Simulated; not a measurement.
# NbO3K, a composed functional +U: a self-consistent calculation at fixed positions

Program: an electronic-structure code (development build), plane waves with its own PAW datasets. The cell is strained, with displaced atoms. It was generated, and needn't be a real material.

## Input

Lengths are in Å, energies in eV and positions fractional. Keys for the starting density, mixing and convergence are left out.

```yaml
crystal:
  lattice:
    - [4.044467, -0.015794, -0.001546]
    - [-0.015794, 4.024552, -0.001522]
    - [-0.001572, -0.001547, 4.092337]
  atoms:
    - { symbol: Nb, position: [0.468371, 0.499602, 0.469561] }
    - { symbol: O, position: [0.505722, 0.496131, 0.032656] }
    - { symbol: K, position: [0.030865, 0.998144, 0.016379] }
    - { symbol: O, position: [0.514098, 0.001598, 0.527129] }
    - { symbol: O, position: [0.971013, 0.499734, 0.530964] }
kpoints:
  mp_grid: { grid: [5, 5, 5], shift: [0.5, 0.5, 0.5] }
magnetization:
  spin_polarized: false
scf:
  occupations: { method: fermi_dirac }
  lower_state_search: "off"
hamiltonian:
  pseudopotentials: { kind: paw }
  xc: { exchange: b88, correlation: lyp }
  hubbard:
    projectors: all-electron-ortho-atomic
    sites: [{ species: Nb, l: d, u_eff: 0.71 }]
basis:
  ecutwfc: 420
```

## Result

- Free energy: -7821.4520 eV per cell, -1564.2904 eV per atom (its zero depends on the PAW datasets)
- Energy extrapolated to zero smearing: -7821.4520 eV per cell
- Valence electrons: 40
- k-points at the start of the run: 63
- Spin: not polarised

Electrons near each atom are the smooth valence density's integral over a sphere (radii in Å: Nb 1.40, O 0.95, K 1.40). The spheres may overlap, only waves up to 11 Å⁻¹ are summed, and the values aren't ionic charges.

| Atom | Electrons |
|---|---|
| Nb 1 | 11.95 |
| O 2 | 5.79 |
| K 3 | 7.92 |
| O 4 | 5.73 |
| O 5 | 5.73 |

Eigenvalues of the Hubbard occupation matrices (for one spin):

- Nb 1 4d: 0.28 0.30 0.30 0.34 0.35

Long-wave Fourier components of the smooth valence density, as the integral over the cell of the density times exp(-iG·r), in electrons:

| h k l | d, Å | Re | Im |
|---|---|---|---|
| 0 0 1 | 4.092 | -7.33 | -1.48 |
| 1 0 0 | 4.044 | -7.40 | -1.30 |
| 0 1 0 | 4.024 | -7.37 | -0.14 |
| 1 0 -1 | 2.878 | 7.10 | -2.45 |
| 1 0 1 | 2.876 | 6.04 | 1.02 |
| 0 1 -1 | 2.870 | 6.69 | -1.53 |
| 0 1 1 | 2.868 | 6.66 | 1.56 |
| 1 -1 0 | 2.864 | 6.54 | -0.47 |
| 1 1 0 | 2.842 | 6.51 | -0.04 |
| 1 -1 -1 | 2.346 | 9.71 | 1.86 |
| 1 -1 1 | 2.346 | 9.99 | -4.99 |
| 1 1 -1 | 2.335 | 9.64 | 2.02 |
| 1 1 1 | 2.333 | 9.99 | -4.78 |
| 0 0 2 | 2.046 | 15.4 | -2.72 |

This state isn't known to be the ground state.
